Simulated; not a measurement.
# Ir4Si4Lu4, r2SCAN: a self-consistent calculation at fixed positions

Program: an electronic-structure code (development build), plane waves with its own PAW datasets. The cell is a crystal's, with a point defect. It was generated, and needn't be a real material.

## Input

Lengths are in Å, energies in eV and positions fractional. Keys for the starting density, mixing and convergence are left out.

```yaml
crystal:
  lattice:
    - [6.524897, 0.032036, -0.072652]
    - [0.020146, 4.085171, -0.007974]
    - [-0.082037, -0.014317, 7.282341]
  atoms:
    - { symbol: Ir, position: [0.332367, 0.257472, 0.443029] }
    - { symbol: Ir, position: [0.152523, 0.736474, 0.933722] }
    - { symbol: Si, position: [0.839, 0.239088, 0.057568] }
    - { symbol: Ir, position: [0.649279, 0.767651, 0.575825] }
    - { symbol: Lu, position: [0.004942, 0.263712, 0.683995] }
    - { symbol: Lu, position: [0.503179, 0.737543, 0.195755] }
    - { symbol: Lu, position: [0.49479, 0.246267, 0.809818] }
    - { symbol: Lu, position: [0.011076, 0.745555, 0.314769] }
    - { symbol: Ir, position: [0.209292, 0.244554, 0.107746] }
    - { symbol: Si, position: [0.278294, 0.756563, 0.616312] }
    - { symbol: Si, position: [0.703934, 0.252846, 0.37025] }
    - { symbol: Si, position: [0.789567, 0.757902, 0.891394] }
kpoints:
  mp_grid: { grid: [3, 5, 3], shift: [0.5, 0.5, 0.5] }
magnetization:
  spin_polarized: false
scf:
  occupations: { method: fermi_dirac, width: 0.0107 }
  lower_state_search: "off"
hamiltonian:
  pseudopotentials: { kind: paw }
  xc: r2scan
basis:
  ecutwfc: 500
```

## Result

- Free energy: -109335.0924 eV per cell, -9111.2577 eV per atom (its zero depends on the PAW datasets)
- Energy extrapolated to zero smearing: -109335.0917 eV per cell
- Valence electrons: 184
- k-points at the start of the run: 23
- Spin: not polarised

Electrons near each atom are the smooth valence density's integral over a sphere (radii in Å: Ir 1.40, Si 1.40, Lu 1.40). The spheres may overlap, only waves up to 11 Å⁻¹ are summed, and the values aren't ionic charges.

| Atom | Electrons |
|---|---|
| Ir 1 | 16.36 |
| Ir 2 | 16.50 |
| Si 3 | 3.79 |
| Ir 4 | 16.25 |
| Lu 5 | 23.16 |
| Lu 6 | 23.17 |
| Lu 7 | 23.15 |
| Lu 8 | 23.12 |
| Ir 9 | 16.53 |
| Si 10 | 4.06 |
| Si 11 | 3.79 |
| Si 12 | 3.93 |

Long-wave Fourier components of the smooth valence density, as its integral over the cell times exp(-iG·r), in electrons:

| h k l | d, Å | Re | Im |
|---|---|---|---|
| 0 0 1 | 7.281 | -3.43 | -1.36 |
| 1 0 0 | 6.523 | -2.99 | -25.0 |
| 1 0 -1 | 4.913 | 4.50 | -14.7 |
| 1 0 1 | 4.805 | -16.0 | -14.4 |
| 0 1 0 | 4.085 | -2.91 | -0.07 |
| 0 0 2 | 3.640 | -26.9 | -3.30 |
| 0 1 -1 | 3.568 | -45.1 | 0.23 |
| 0 1 1 | 3.557 | 44.0 | 2.29 |
| 1 1 0 | 3.478 | -20.2 | 4.40 |
| 1 -1 0 | 3.447 | 16.1 | -0.31 |
| 2 0 0 | 3.262 | 45.8 | -18.1 |
| 1 0 -2 | 3.210 | -7.18 | -9.98 |
| 1 1 -1 | 3.157 | 15.9 | 0.82 |
| 1 0 2 | 3.149 | 7.81 | -5.59 |

This state isn't known to be the ground state.
